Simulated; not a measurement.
# Nb3Mn3Si3, PBE: a self-consistent calculation at fixed positions

Program: an electronic-structure code (development build), plane waves with its own PAW datasets. The cell is strained, with displaced atoms. It was generated, and needn't be a real material.

## Input

Lengths are in Å, energies in eV and positions fractional. Keys for the starting density, mixing and convergence are left out.

```yaml
crystal:
  lattice:
    - [6.304788, 0.002235, 0.010215]
    - [-3.150459, 5.541599, 0.07919]
    - [0.005657, 0.053903, 3.612295]
  atoms:
    - { symbol: Nb, position: [0.561423, 0.985794, 0.463406] }
    - { symbol: Nb, position: [0.426703, 0.422552, 0.485709] }
    - { symbol: Nb, position: [0.016121, 0.591028, 0.585494] }
    - { symbol: Mn, position: [0.206206, 0.96535, 0.993819] }
    - { symbol: Mn, position: [0.743692, 0.74694, 0.091454] }
    - { symbol: Mn, position: [0.023498, 0.240097, 0.993065] }
    - { symbol: Si, position: [0.297719, 0.637061, 0.942381] }
    - { symbol: Si, position: [0.670449, 0.286812, 0.959693] }
    - { symbol: Si, position: [0.014946, 0.007702, 0.514297] }
kpoints:
  mp_grid: { grid: [4, 3, 5], shift: [0.5, 0.5, 0.0] }
magnetization:
  spin_polarized: false
scf:
  occupations: { method: fermi_dirac }
  lower_state_search: "off"
hamiltonian:
  pseudopotentials: { kind: paw }
  xc: pbe
basis:
  ecutwfc: 420
```

## Result

- Free energy: -27262.5517 eV per cell, -3029.1724 eV per atom (its zero depends on the PAW datasets)
- Energy extrapolated to zero smearing: -27262.4160 eV per cell
- Valence electrons: 96
- k-points at the start of the run: 30
- Spin: not polarised

Electrons near each atom are the smooth valence density's integral over a sphere (radii in Å: Nb 1.40, Mn 1.40, Si 1.40). The spheres may overlap, only waves up to 11 Å⁻¹ are summed, and the values aren't ionic charges.

| Atom | Electrons |
|---|---|
| Nb 1 | 11.48 |
| Nb 2 | 11.44 |
| Nb 3 | 11.77 |
| Mn 4 | 15.19 |
| Mn 5 | 14.87 |
| Mn 6 | 15.17 |
| Si 7 | 4.48 |
| Si 8 | 3.93 |
| Si 9 | 4.24 |

Long-wave Fourier components of the smooth valence density, as its integral over the cell times exp(-iG·r), in electrons:

| h k l | d, Å | Re | Im |
|---|---|---|---|
| 0 1 0 | 5.541 | 6.25 | 3.91 |
| 1 0 0 | 5.481 | 8.25 | -3.77 |
| 1 -1 0 | 5.479 | 7.86 | 0.15 |
| 0 0 1 | 3.611 | 11.3 | -2.50 |
| 1 1 0 | 3.188 | -11.2 | -7.75 |
| 1 -2 0 | 3.186 | -17.3 | -5.90 |
| 2 -1 0 | 3.152 | -11.9 | 6.00 |
| 0 1 1 | 3.068 | 17.1 | -4.06 |
| 1 0 1 | 3.040 | 24.6 | 4.56 |
| 1 -1 -1 | 3.032 | 11.2 | 8.42 |
| 1 -1 1 | 2.998 | 15.6 | -8.35 |
| 1 0 -1 | 2.991 | 10.2 | -7.86 |
| 0 1 -1 | 2.984 | 8.93 | 3.44 |
| 0 2 0 | 2.770 | 1.28 | 2.52 |

This state isn't known to be the ground state.
